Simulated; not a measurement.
# Si2Ag2Gd, PBE: a self-consistent calculation at fixed positions

Program: an electronic-structure code (development build), plane waves with its own PAW datasets. The cell is strained, with displaced atoms. It was generated, and needn't be a real material.

## Input

Lengths are in Å, energies in eV and positions fractional. Keys for the starting density, mixing and convergence are left out.

```yaml
crystal:
  lattice:
    - [0.012786, 4.178901, -0.013245]
    - [4.192023, 0.012786, 0.003643]
    - [2.097705, 2.112929, -5.403136]
  atoms:
    - { symbol: Si, position: [0.385294, 0.354289, 0.253002] }
    - { symbol: Si, position: [0.614502, 0.616518, 0.766296] }
    - { symbol: Ag, position: [0.741992, 0.2562, 0.505674] }
    - { symbol: Ag, position: [0.211122, 0.728039, 0.520291] }
    - { symbol: Gd, position: [0.996259, 0.013377, 0.976986] }
kpoints:
  mp_grid: { grid: [5, 5, 4], shift: [0.0, 0.5, 0.5] }
magnetization:
  spin_polarized: false
scf:
  occupations: { method: fermi_dirac }
  lower_state_search: "off"
hamiltonian:
  pseudopotentials: { kind: paw }
  xc: pbe
basis:
  ecutwfc: 420
```

## Result

- Free energy: -25779.4303 eV per cell, -5155.8861 eV per atom (its zero depends on the PAW datasets)
- Energy extrapolated to zero smearing: -25778.9895 eV per cell
- Valence electrons: 64
- k-points at the start of the run: 50
- Spin: not polarised

Electrons near each atom are the smooth valence density's integral over a sphere (radii in Å: Si 1.40, Ag 1.40, Gd 1.40). The spheres may overlap, only waves up to 11 Å⁻¹ are summed, and the values aren't ionic charges.

| Atom | Electrons |
|---|---|
| Si 1 | 3.41 |
| Si 2 | 3.52 |
| Ag 3 | 18.37 |
| Ag 4 | 18.38 |
| Gd 5 | 15.80 |

Long-wave Fourier components of the smooth valence density, as its integral over the cell times exp(-iG·r), in electrons:

| h k l | d, Å | Re | Im |
|---|---|---|---|
| 0 0 1 | 5.398 | -18.0 | 4.83 |
| 0 1 0 | 3.910 | 7.47 | -1.45 |
| 0 1 1 | 3.905 | 11.0 | 0.63 |
| 1 0 1 | 3.905 | 8.39 | 2.20 |
| 1 0 0 | 3.889 | 12.6 | 0.72 |
| 1 1 1 | 2.969 | -12.2 | -1.92 |
| 1 -1 0 | 2.950 | -12.5 | -1.53 |
| 1 0 2 | 2.736 | 10.4 | 2.85 |
| 0 1 -1 | 2.733 | 13.6 | -1.62 |
| 0 1 2 | 2.728 | 10.5 | 1.93 |
| 1 0 -1 | 2.718 | 7.25 | -1.87 |
| 0 0 2 | 2.699 | 30.3 | -0.81 |
| 1 1 2 | 2.605 | 31.4 | 2.85 |
| 1 1 0 | 2.598 | 30.8 | 3.75 |

This state isn't known to be the ground state.
